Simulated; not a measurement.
# Te2K2F8, a composed functional: a self-consistent calculation at fixed positions

Program: an electronic-structure code (development build), plane waves with its own PAW datasets. The cell is a known structure type with other elements put in, at an estimated volume, with no exact symmetry. It was generated, and needn't be a real material.

## Input

Lengths are in Å, energies in eV and positions fractional. Keys for the starting density, mixing and convergence are left out.

```yaml
crystal:
  lattice:
    - [-0.00252291, 6.10142873, 0.00257976]
    - [6.08003226, -0.00252291, 0.0004995]
    - [3.03830137, 3.0471158, -5.52465796]
  atoms:
    - { symbol: Te, position: [0.493204, 0.016093, 0.991682] }
    - { symbol: Te, position: [0.995312, 0.509654, 0.0025] }
    - { symbol: K, position: [0.742614, 0.761667, 0.507168] }
    - { symbol: K, position: [0.255698, 0.279897, 0.467322] }
    - { symbol: F, position: [0.559714, 0.03387, 0.253224] }
    - { symbol: F, position: [0.027505, 0.212202, 0.23945] }
    - { symbol: F, position: [0.232869, 0.715153, 0.247471] }
    - { symbol: F, position: [0.747112, 0.528538, 0.238677] }
    - { symbol: F, position: [0.953414, 0.789281, 0.761461] }
    - { symbol: F, position: [0.445183, 0.921844, 0.797059] }
    - { symbol: F, position: [0.255964, 0.462888, 0.762279] }
    - { symbol: F, position: [0.777231, 0.301665, 0.749553] }
kpoints:
  mp_grid: { grid: [4, 4, 3], shift: [0.5, 0.5, 0.5] }
magnetization:
  spin_polarized: false
scf:
  occupations: { method: cold, width: 0.0394 }
  lower_state_search: "off"
hamiltonian:
  pseudopotentials: { kind: paw }
  xc: { exchange: { rpbe: 0.89, b88: 0.11 }, correlation: lda }
basis:
  ecutwfc: 420
```

## Result

- Free energy: -23781.3449 eV per cell, -1981.7787 eV per atom (its zero depends on the PAW datasets)
- Energy extrapolated to zero smearing: -23781.3455 eV per cell
- Valence electrons: 106
- k-points at the start of the run: 24
- Spin: not polarised

Electrons near each atom are the smooth valence density's integral over a sphere (radii in Å: Te 1.40, K 1.40, F 0.96). The spheres may overlap, only waves up to 11 Å⁻¹ are summed, and the values aren't ionic charges.

| Atom | Electrons |
|---|---|
| Te 1 | 14.73 |
| Te 2 | 15.20 |
| K 3 | 7.88 |
| K 4 | 7.86 |
| F 5 | 6.74 |
| F 6 | 6.80 |
| F 7 | 6.80 |
| F 8 | 6.91 |
| F 9 | 6.80 |
| F 10 | 6.84 |
| F 11 | 6.82 |
| F 12 | 6.79 |

Long-wave Fourier components of the smooth valence density, as its integral over the cell times exp(-iG·r), in electrons:

| h k l | d, Å | Re | Im |
|---|---|---|---|
| 0 0 1 | 5.526 | 15.4 | -0.99 |
| 1 0 0 | 5.343 | 1.33 | 0.68 |
| 1 0 1 | 5.340 | -0.43 | -1.59 |
| 0 1 0 | 5.327 | -1.77 | 1.10 |
| 0 1 1 | 5.327 | -1.86 | -0.16 |
| 1 -1 0 | 4.309 | -26.6 | 1.03 |
| 1 1 1 | 4.305 | -23.5 | -1.30 |
| 1 -1 -1 | 3.399 | -33.2 | -3.81 |
| 1 1 0 | 3.397 | -31.6 | 0.41 |
| 1 -1 1 | 3.397 | -31.3 | -3.46 |
| 1 1 2 | 3.395 | -33.1 | -1.62 |
| 1 0 -1 | 3.155 | -0.33 | -0.66 |
| 1 0 2 | 3.153 | 1.91 | -5.39 |
| 0 1 -1 | 3.151 | 4.05 | 0.73 |

This state isn't known to be the ground state.
